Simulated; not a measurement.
# Co2V4O12, PBE +U: a self-consistent calculation at fixed positions

Program: an electronic-structure code (development build), plane waves with its own PAW datasets. The cell matches entry 2002322 of the Crystallography Open Database, at 1.040 times its volume per atom.

## Input

Lengths are in Å, energies in eV and positions fractional. Keys for the starting density, mixing and convergence are left out.

```yaml
crystal:
  lattice:
    - [4.68918421, 1.77718866, 0.0]
    - [4.68918421, -1.77718866, 0.0]
    - [4.93199236, 0.0, -12.48861069]
  atoms:
    - { symbol: Co, position: [0.0, 0.0, 0.0], spin: 3.0 }
    - { symbol: Co, position: [0.0, 0.0, 0.5], spin: -3.0 }
    - { symbol: V, position: [0.8148, 0.7978, 0.3277], spin: 2.0 }
    - { symbol: V, position: [0.8148, 0.7978, 0.8277], spin: -2.0 }
    - { symbol: V, position: [0.2022, 0.1852, 0.1723], spin: 2.0 }
    - { symbol: V, position: [0.2022, 0.1852, 0.6723], spin: -2.0 }
    - { symbol: O, position: [0.673, 0.635, 0.445] }
    - { symbol: O, position: [0.673, 0.635, 0.945] }
    - { symbol: O, position: [0.365, 0.327, 0.055] }
    - { symbol: O, position: [0.365, 0.327, 0.555] }
    - { symbol: O, position: [0.978, 0.952, 0.3615] }
    - { symbol: O, position: [0.978, 0.952, 0.8615] }
    - { symbol: O, position: [0.048, 0.022, 0.1385] }
    - { symbol: O, position: [0.048, 0.022, 0.6385] }
    - { symbol: O, position: [0.708, 0.676, 0.218] }
    - { symbol: O, position: [0.708, 0.676, 0.718] }
    - { symbol: O, position: [0.324, 0.292, 0.282] }
    - { symbol: O, position: [0.324, 0.292, 0.782] }
kpoints:
  mp_grid: { grid: [6, 6, 2], shift: [0.0, 0.0, 0.0] }
magnetization:
  spin_polarized: true
scf:
  occupations: { method: fermi_dirac }
hamiltonian:
  pseudopotentials: { kind: paw }
  xc: pbe
  hubbard:
    projectors: all-electron-ortho-atomic
    sites: [{ species: Co, l: d, u_eff: 5.15 }]
basis:
  ecutwfc: 420
```

## Result

- Free energy: -28714.6270 eV per cell, -1595.2571 eV per atom (its zero depends on the PAW datasets)
- Energy extrapolated to zero smearing: -28714.6270 eV per cell
- Valence electrons: 158
- k-points at the start of the run: 40
- Spin: collinear
- Total spin moment of the cell: about 0.0 μB

Electrons near each atom are the smooth valence density's integral over a sphere (radii in Å: Co 1.39, V 1.40, O 0.95). The spheres may overlap, only waves up to 11 Å⁻¹ are summed, and the values aren't ionic charges. The spin moments are the program's own, from other spheres that don't overlap.

| Atom | Electrons | Spin moment, μB |
|---|---|---|
| Co 1 | 16.17 | 2.57 |
| Co 2 | 16.17 | -2.57 |
| V 3 | 14.07 | -0.04 |
| V 4 | 14.07 | 0.04 |
| V 5 | 14.07 | 0.04 |
| V 6 | 14.07 | -0.04 |
| O 7 | 5.68 | -0.02 |
| O 8 | 5.68 | 0.02 |
| O 9 | 5.68 | 0.02 |
| O 10 | 5.68 | -0.02 |
| O 11 | 5.69 | -0.01 |
| O 12 | 5.69 | 0.01 |
| O 13 | 5.69 | 0.01 |
| O 14 | 5.69 | -0.01 |
| O 15 | 5.75 | 0.00 |
| O 16 | 5.75 | 0.00 |
| O 17 | 5.75 | 0.00 |
| O 18 | 5.75 | 0.00 |

Long-wave Fourier components of the smooth valence density, as its integral over the cell times exp(-iG·r), in electrons:

| h k l | d, Å | Re | Im |
|---|---|---|---|
| 0 0 2 | 6.244 | -1.59 | 0.00 |
| 1 1 2 | 4.418 | 27.6 | 0.00 |
| 1 1 0 | 4.361 | -6.02 | 0.00 |
| 1 0 0 | 3.292 | 38.6 | -0.16 |
| 0 1 0 | 3.292 | 38.6 | 0.16 |
| 1 1 4 | 3.143 | 56.9 | 0.00 |
| 0 0 4 | 3.122 | 11.3 | 0.00 |
| 0 1 2 | 3.094 | -18.8 | -3.10 |
| 1 0 2 | 3.094 | -18.8 | 3.10 |
| 1 1 -2 | 3.083 | 63.3 | 0.00 |
| 1 0 -2 | 2.758 | 43.5 | -1.17 |
| 0 1 -2 | 2.758 | 43.5 | 1.17 |
| 0 1 4 | 2.440 | 2.05 | -3.06 |
| 1 0 4 | 2.440 | 2.05 | 3.06 |

This state isn't known to be the ground state.
